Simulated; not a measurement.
# Si6Zr3Cu4, PBE: a self-consistent calculation at fixed positions

Program: an electronic-structure code (development build), plane waves with its own PAW datasets. The cell is strained, with displaced atoms. It was generated, and needn't be a real material.

## Input

Lengths are in Å, energies in eV and positions fractional. Keys for the starting density, mixing and convergence are left out.

```yaml
crystal:
  lattice:
    - [-0.00916, 3.865348, -0.052209]
    - [3.781976, -0.00916, 0.086029]
    - [1.561634, 2.12519, -14.522858]
  atoms:
    - { symbol: Si, position: [0.853686, 0.851747, 0.295684] }
    - { symbol: Si, position: [0.131716, 0.157659, 0.703921] }
    - { symbol: Zr, position: [0.997359, 0.998309, 0.998881] }
    - { symbol: Si, position: [0.773393, 0.244665, 0.503686] }
    - { symbol: Si, position: [0.254899, 0.773138, 0.499066] }
    - { symbol: Si, position: [0.458346, 0.457202, 0.080589] }
    - { symbol: Si, position: [0.537114, 0.536891, 0.920546] }
    - { symbol: Cu, position: [0.582686, 0.08744, 0.813318] }
    - { symbol: Cu, position: [0.089953, 0.579333, 0.818846] }
    - { symbol: Cu, position: [0.404752, 0.892899, 0.178393] }
    - { symbol: Cu, position: [0.908792, 0.424492, 0.178596] }
    - { symbol: Zr, position: [0.324867, 0.332908, 0.347582] }
    - { symbol: Zr, position: [0.67686, 0.674795, 0.654162] }
kpoints:
  mp_grid: { grid: [5, 5, 2], shift: [0.5, 0.5, 0.5] }
magnetization:
  spin_polarized: false
scf:
  occupations: { method: fermi_dirac }
  lower_state_search: "off"
hamiltonian:
  pseudopotentials: { kind: paw }
  xc: pbe
basis:
  ecutwfc: 420
```

## Result

- Free energy: -42873.1443 eV per cell, -3297.9342 eV per atom (its zero depends on the PAW datasets)
- Energy extrapolated to zero smearing: -42873.0807 eV per cell
- Valence electrons: 136
- k-points at the start of the run: 25
- Spin: not polarised

Electrons near each atom are the smooth valence density's integral over a sphere (radii in Å: Si 1.40, Zr 1.40, Cu 1.40). The spheres may overlap, only waves up to 11 Å⁻¹ are summed, and the values aren't ionic charges.

| Atom | Electrons |
|---|---|
| Si 1 | 3.41 |
| Si 2 | 3.47 |
| Zr 3 | 9.91 |
| Si 4 | 3.23 |
| Si 5 | 3.22 |
| Si 6 | 3.69 |
| Si 7 | 3.61 |
| Cu 8 | 18.79 |
| Cu 9 | 18.78 |
| Cu 10 | 18.81 |
| Cu 11 | 18.78 |
| Zr 12 | 10.04 |
| Zr 13 | 10.07 |

Long-wave Fourier components of the smooth valence density, as its integral over the cell times exp(-iG·r), in electrons:

| h k l | d, Å | Re | Im |
|---|---|---|---|
| 0 0 1 | 14.525 | 26.7 | 0.72 |
| 0 0 2 | 7.262 | -39.1 | -1.54 |
| 0 0 3 | 4.842 | -40.0 | -3.30 |
| 1 0 1 | 3.844 | -0.99 | -1.08 |
| 1 0 0 | 3.817 | -0.36 | -0.75 |
| 0 1 0 | 3.769 | -2.90 | 2.07 |
| 0 1 1 | 3.726 | 1.07 | 2.72 |
| 0 0 4 | 3.631 | -10.5 | -0.24 |
| 1 0 2 | 3.623 | 17.4 | 0.17 |
| 0 1 -1 | 3.575 | 10.9 | -0.42 |
| 1 0 -1 | 3.556 | 15.7 | -0.03 |
| 0 1 2 | 3.468 | 18.4 | -0.63 |
| 1 0 3 | 3.258 | -2.89 | 3.08 |
| 0 1 -2 | 3.235 | -4.18 | -1.02 |

This state isn't known to be the ground state.
